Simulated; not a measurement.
# Bi4Pr2Pd2Se, PBE: a self-consistent calculation at fixed positions

Program: an electronic-structure code (development build), plane waves with its own PAW datasets. The cell is a crystal's, with a point defect. It was generated, and needn't be a real material.

## Input

Lengths are in Å, energies in eV and positions fractional. Keys for the starting density, mixing and convergence are left out.

```yaml
crystal:
  lattice:
    - [4.706486, 0.015383, -0.031045]
    - [0.015383, 4.642009, -0.004492]
    - [-0.068099, -0.009854, 10.411863]
  atoms:
    - { symbol: Bi, position: [0.771654, 0.270214, 0.49485] }
    - { symbol: Bi, position: [0.285468, 0.765756, 0.465316] }
    - { symbol: Bi, position: [0.281179, 0.304464, 0.665627] }
    - { symbol: Bi, position: [0.70867, 0.736743, 0.339488] }
    - { symbol: Pr, position: [0.231624, 0.260262, 0.276814] }
    - { symbol: Pr, position: [0.771275, 0.737293, 0.735837] }
    - { symbol: Pd, position: [0.744083, 0.259102, 0.01311] }
    - { symbol: Pd, position: [0.225129, 0.71032, 0.99737] }
    - { symbol: Se, position: [0.753044, 0.688076, 0.084676] }
kpoints:
  mp_grid: { grid: [4, 4, 2], shift: [0.0, 0.5, 0.0] }
magnetization:
  spin_polarized: false
scf:
  occupations: { method: fermi_dirac }
  lower_state_search: "off"
hamiltonian:
  pseudopotentials: { kind: paw }
  xc: pbe
basis:
  ecutwfc: 420
```

## Result

- Free energy: -82863.9327 eV per cell, -9207.1036 eV per atom (its zero depends on the PAW datasets)
- Energy extrapolated to zero smearing: -82863.4333 eV per cell
- Valence electrons: 138
- k-points at the start of the run: 16
- Spin: not polarised

Electrons near each atom are the smooth valence density's integral over a sphere (radii in Å: Bi 1.40, Pr 1.40, Pd 1.40, Se 1.40). The spheres may overlap, only waves up to 11 Å⁻¹ are summed, and the values aren't ionic charges.

| Atom | Electrons |
|---|---|
| Bi 1 | 13.17 |
| Bi 2 | 13.34 |
| Bi 3 | 13.01 |
| Bi 4 | 13.38 |
| Pr 5 | 10.54 |
| Pr 6 | 10.40 |
| Pd 7 | 17.40 |
| Pd 8 | 17.16 |
| Se 9 | 15.53 |

Long-wave Fourier components of the smooth valence density, as its integral over the cell times exp(-iG·r), in electrons:

| h k l | d, Å | Re | Im |
|---|---|---|---|
| 0 0 1 | 10.411 | 2.36 | -12.1 |
| 0 0 2 | 5.206 | 30.9 | -6.51 |
| 1 0 0 | 4.706 | -1.81 | 13.4 |
| 0 1 0 | 4.642 | -15.9 | 12.4 |
| 1 0 -1 | 4.310 | -2.59 | 10.2 |
| 1 0 1 | 4.267 | 12.7 | 12.4 |
| 0 1 -1 | 4.242 | -13.8 | 10.4 |
| 0 1 1 | 4.237 | 2.10 | 10.0 |
| 1 0 -2 | 3.514 | -2.55 | 8.22 |
| 0 0 3 | 3.470 | 32.3 | -22.3 |
| 1 0 2 | 3.468 | 5.33 | 5.65 |
| 0 1 -2 | 3.468 | 4.67 | -1.93 |
| 0 1 2 | 3.461 | -11.9 | 10.4 |
| 1 1 0 | 3.316 | 1.61 | -3.00 |

This state isn't known to be the ground state.
